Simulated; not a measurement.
# FeS2Li, a composed functional: a self-consistent calculation at fixed positions

Program: an electronic-structure code (development build), plane waves with its own PAW datasets. The cell is a known structure type with other elements put in, at an estimated volume. It was generated, and needn't be a real material.

## Input

Lengths are in Å, energies in eV and positions fractional. Keys for the starting density, mixing and convergence are left out.

```yaml
crystal:
  lattice:
    - [1.70106075, 2.94632091, 0.0]
    - [-1.70106075, 2.94632091, 0.0]
    - [0.0, 0.0, 6.0861464]
  atoms:
    - { symbol: Fe, position: [0.0, 0.0, 0.0] }
    - { symbol: S, position: [0.33333, 0.33334, 0.238] }
    - { symbol: S, position: [0.66667, 0.66666, 0.762] }
    - { symbol: Li, position: [0.0, 0.0, 0.5] }
kpoints:
  mp_grid: { grid: [4, 4, 2], shift: [0, 0, 0] }
magnetization:
  spin_polarized: false
scf:
  occupations: { method: fermi_dirac }
hamiltonian:
  pseudopotentials: { kind: paw }
  xc:
    exchange: pbe
    correlation: pbe
    exx: [{ coeff: 0.38, omega: 1.139 }, { coeff: 0.066 }]
basis:
  ecutwfc: 420
```

## Result

The hybrid ran on the mesh above. Its free energy and density were then corrected to a 6×6×3 mesh, by adding the change that a PBE run showed between the two meshes.

- Free energy: -6490.3856 eV per cell, -1622.5964 eV per atom (its zero depends on the PAW datasets)
- Valence electrons: 31
- k-points at the start of the run: 8
- Spin: not polarised

Electrons near each atom are the smooth valence density's integral over a sphere (radii in Å: Fe 1.40, S 1.32, Li 1.40). The spheres may overlap, only waves up to 11 Å⁻¹ are summed, and the values aren't ionic charges.

| Atom | Electrons |
|---|---|
| Fe 1 | 15.58 |
| S 2 | 5.31 |
| S 3 | 5.31 |
| Li 4 | 2.88 |

Long-wave Fourier components of the smooth valence density, as its integral over the cell times exp(-iG·r), in electrons:

| h k l | d, Å | Re | Im |
|---|---|---|---|
| 0 0 1 | 6.086 | 12.8 | 0.00 |
| 0 0 2 | 3.043 | 8.11 | 0.00 |
| 0 1 0 | 2.946 | 10.6 | 0.00 |
| 1 0 0 | 2.946 | 10.6 | 0.00 |
| 1 1 0 | 2.946 | 10.6 | 0.00 |
| 0 1 1 | 2.652 | 5.18 | 0.00 |
| 0 1 -1 | 2.652 | 12.2 | 0.00 |
| 1 0 1 | 2.652 | 5.18 | 0.00 |
| 1 0 -1 | 2.652 | 12.2 | 0.00 |
| 1 1 1 | 2.652 | 12.2 | 0.00 |
| 1 1 -1 | 2.652 | 5.18 | 0.00 |
| 0 1 2 | 2.117 | 11.1 | 0.00 |
| 0 1 -2 | 2.117 | 11.5 | 0.00 |
| 1 0 2 | 2.117 | 11.1 | 0.00 |

This state isn't known to be the ground state.
